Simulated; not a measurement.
# SnSe4Cu2Hg, a composed functional: a self-consistent calculation at fixed positions

Program: an electronic-structure code (development build), plane waves with its own PAW datasets. The cell is a slab in vacuum. It was generated, and needn't be a real material.

## Input

Lengths are in Å, energies in eV and positions fractional. Keys for the starting density, mixing and convergence are left out.

```yaml
crystal:
  lattice:
    - [5.811554, 0.0, 0.0]
    - [3.074567, -6.221875, 0.0]
    - [0.0, 0.0, 13.465221]
  atoms:
    - { symbol: Sn, position: [0.30179, 0.427158, 0.368411] }
    - { symbol: Se, position: [0.214314, 0.092826, 0.326282] }
    - { symbol: Se, position: [0.480605, 0.529923, 0.21264] }
    - { symbol: Se, position: [0.777094, 0.884976, 0.122796] }
    - { symbol: Se, position: [0.136356, 0.291325, 0.02003] }
    - { symbol: Cu, position: [0.592079, 0.837876, 0.257348], spin: 1.0 }
    - { symbol: Cu, position: [0.214307, 0.581227, 0.067298], spin: 1.0 }
    - { symbol: Hg, position: [0.904231, 0.1649, 0.16287] }
kpoints:
  mp_grid: { grid: [4, 3, 1], shift: [0.5, 0.5, 0.0] }
magnetization:
  spin_polarized: true
scf:
  occupations: { method: fermi_dirac }
hamiltonian:
  pseudopotentials: { kind: paw }
  xc: { exchange: r2scan, correlation: pbe }
basis:
  ecutwfc: 500
```

## Result

- Free energy: -55034.1492 eV per cell, -6879.2686 eV per atom (its zero depends on the PAW datasets)
- Energy extrapolated to zero smearing: -55034.0707 eV per cell
- Valence electrons: 136
- k-points at the start of the run: 6
- Spin: collinear
- Total spin moment of the cell: about 1.0 μB

Electrons near each atom are the smooth valence density's integral over a sphere (radii in Å: Sn 1.40, Se 1.40, Cu 1.40, Hg 1.40). The spheres may overlap, only waves up to 11 Å⁻¹ are summed, and the values aren't ionic charges. The spin moments are the program's own, from other spheres that don't overlap.

| Atom | Electrons | Spin moment, μB |
|---|---|---|
| Sn 1 | 12.05 | 0.00 |
| Se 2 | 15.07 | 0.01 |
| Se 3 | 15.12 | 0.03 |
| Se 4 | 15.17 | 0.04 |
| Se 5 | 14.85 | 0.34 |
| Cu 6 | 18.57 | 0.02 |
| Cu 7 | 18.30 | 0.16 |
| Hg 8 | 18.61 | 0.01 |

Long-wave Fourier components of the smooth valence density, as its integral over the cell times exp(-iG·r), in electrons:

| h k l | d, Å | Re | Im |
|---|---|---|---|
| 0 0 1 | 13.465 | 40.4 | -94.8 |
| 0 0 2 | 6.733 | -22.1 | -28.5 |
| 0 1 0 | 6.222 | -2.64 | -6.56 |
| 0 1 1 | 5.648 | -5.02 | -6.67 |
| 0 1 -1 | 5.648 | -9.71 | 6.82 |
| 1 1 0 | 5.320 | -7.89 | 4.96 |
| 1 0 0 | 5.210 | 0.52 | -20.6 |
| 1 1 1 | 4.947 | -1.68 | 11.6 |
| 1 1 -1 | 4.947 | 5.07 | 13.2 |
| 1 0 1 | 4.859 | 16.8 | 13.1 |
| 1 0 -1 | 4.859 | 22.0 | -9.64 |
| 0 1 2 | 4.569 | -9.05 | -11.3 |
| 0 1 -2 | 4.569 | -29.1 | -13.3 |
| 0 0 3 | 4.488 | 7.32 | -9.69 |

This state isn't known to be the ground state.
